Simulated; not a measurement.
# K2NaAlTe6, PBE: a self-consistent calculation at fixed positions

Program: an electronic-structure code (development build), plane waves with its own PAW datasets. The cell is a known structure type with other elements put in, at an estimated volume. It was generated, and needn't be a real material.

## Input

Lengths are in Å, energies in eV and positions fractional. Keys for the starting density, mixing and convergence are left out.

```yaml
crystal:
  lattice:
    - [0.0, 4.874645, 4.874645]
    - [4.874645, 0.0, 4.874645]
    - [4.874645, 4.874645, 0.0]
  atoms:
    - { symbol: K, position: [0.25, 0.25, 0.25] }
    - { symbol: K, position: [0.75, 0.75, 0.75] }
    - { symbol: Na, position: [0.5, 0.5, 0.5] }
    - { symbol: Al, position: [0.0, 0.0, 0.0] }
    - { symbol: Te, position: [0.7775, 0.2225, 0.2225] }
    - { symbol: Te, position: [0.2225, 0.7775, 0.2225] }
    - { symbol: Te, position: [0.2225, 0.7775, 0.7775] }
    - { symbol: Te, position: [0.7775, 0.2225, 0.7775] }
    - { symbol: Te, position: [0.2225, 0.2225, 0.7775] }
    - { symbol: Te, position: [0.7775, 0.7775, 0.2225] }
kpoints:
  mp_grid: { grid: [3, 3, 3], shift: [0.0, 0.0, 0.0] }
magnetization:
  spin_polarized: false
scf:
  occupations: { method: fermi_dirac, width: 0.0457 }
  lower_state_search: "off"
hamiltonian:
  pseudopotentials: { kind: paw }
  xc: pbe
basis:
  ecutwfc: 420
```

## Result

- Free energy: -46968.6727 eV per cell, -4696.8673 eV per atom (its zero depends on the PAW datasets)
- Energy extrapolated to zero smearing: -46968.6267 eV per cell
- Valence electrons: 126
- k-points at the start of the run: 4
- Spin: not polarised

Electrons near each atom are the smooth valence density's integral over a sphere (radii in Å: K 1.40, Na 1.40, Al 1.40, Te 1.40). The spheres may overlap, only waves up to 11 Å⁻¹ are summed, and the values aren't ionic charges.

| Atom | Electrons |
|---|---|
| K 1 | 7.92 |
| K 2 | 7.92 |
| Na 3 | 8.77 |
| Al 4 | 5.10 |
| Te 5 | 14.44 |
| Te 6 | 14.44 |
| Te 7 | 14.44 |
| Te 8 | 14.44 |
| Te 9 | 14.44 |
| Te 10 | 14.44 |

Long-wave Fourier components of the smooth valence density, as its integral over the cell times exp(-iG·r), in electrons:

| h k l | d, Å | Re | Im |
|---|---|---|---|
| 0 0 1 | 5.629 | 7.78 | 0.00 |
| 0 1 0 | 5.629 | 7.78 | 0.00 |
| 1 0 0 | 5.629 | 7.78 | 0.00 |
| 1 1 1 | 5.629 | 7.78 | 0.00 |
| 0 1 1 | 4.875 | 22.8 | 0.00 |
| 1 0 1 | 4.875 | 22.8 | 0.00 |
| 1 1 0 | 4.875 | 22.8 | 0.00 |
| 1 2 1 | 3.447 | 0.70 | 0.00 |
| 2 1 1 | 3.447 | 0.70 | 0.00 |
| 0 1 -1 | 3.447 | 0.70 | 0.00 |
| 1 0 -1 | 3.447 | 0.70 | 0.00 |
| 1 1 2 | 3.447 | 0.70 | 0.00 |
| 1 -1 0 | 3.447 | 0.70 | 0.00 |
| 0 1 2 | 2.939 | -8.69 | 0.00 |

This state isn't known to be the ground state.
